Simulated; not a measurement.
# Ni2B2Yb, PBE: a self-consistent calculation at fixed positions

Program: an electronic-structure code (development build), plane waves with its own PAW datasets. The cell is a known structure type with other elements put in, then strained and with its atoms displaced. It was generated, and needn't be a real material.

## Input

Lengths are in Å, energies in eV and positions fractional. Keys for the starting density, mixing and convergence are left out.

```yaml
crystal:
  lattice:
    - [0.002786, 3.804337, -0.002685]
    - [3.689146, 0.002786, 0.053692]
    - [1.781431, 1.906789, -4.428067]
  atoms:
    - { symbol: Ni, position: [0.785566, 0.242087, 0.486742] }
    - { symbol: Ni, position: [0.22327, 0.736886, 0.52248] }
    - { symbol: B, position: [0.383838, 0.391809, 0.242993] }
    - { symbol: B, position: [0.622581, 0.644644, 0.752423] }
    - { symbol: Yb, position: [0.953, 0.002307, 0.01963] }
kpoints:
  mp_grid: { grid: [5, 5, 4], shift: [0.5, 0.5, 0.0] }
magnetization:
  spin_polarized: false
scf:
  occupations: { method: fermi_dirac }
  lower_state_search: "off"
hamiltonian:
  pseudopotentials: { kind: paw }
  xc: pbe
basis:
  ecutwfc: 420
```

## Result

- Free energy: -25787.4895 eV per cell, -5157.4979 eV per atom (its zero depends on the PAW datasets)
- Energy extrapolated to zero smearing: -25787.3908 eV per cell
- Valence electrons: 66
- k-points at the start of the run: 51
- Spin: not polarised

Electrons near each atom are the smooth valence density's integral over a sphere (radii in Å: Ni 1.38, B 1.15, Yb 1.40). The spheres may overlap, only waves up to 11 Å⁻¹ are summed, and the values aren't ionic charges.

| Atom | Electrons |
|---|---|
| Ni 1 | 17.97 |
| Ni 2 | 17.94 |
| B 3 | 2.66 |
| B 4 | 2.67 |
| Yb 5 | 22.11 |

Long-wave Fourier components of the smooth valence density, as its integral over the cell times exp(-iG·r), in electrons:

| h k l | d, Å | Re | Im |
|---|---|---|---|
| 0 0 1 | 4.452 | -11.5 | -1.53 |
| 1 0 1 | 3.500 | 12.8 | 3.23 |
| 1 0 0 | 3.497 | 20.3 | 5.11 |
| 0 1 0 | 3.443 | 14.9 | -0.02 |
| 0 1 1 | 3.373 | 12.2 | -2.27 |
| 1 1 1 | 2.650 | -8.29 | 1.86 |
| 1 -1 0 | 2.646 | -8.41 | 7.18 |
| 0 1 -1 | 2.346 | 17.8 | 1.63 |
| 1 0 2 | 2.342 | 14.2 | 0.74 |
| 1 0 -1 | 2.338 | 6.45 | 5.54 |
| 1 1 0 | 2.297 | 35.7 | 4.62 |
| 1 -1 1 | 2.297 | 36.2 | -0.35 |
| 0 1 2 | 2.280 | 18.7 | -3.52 |
| 1 1 2 | 2.257 | 36.3 | 0.01 |

This state isn't known to be the ground state.
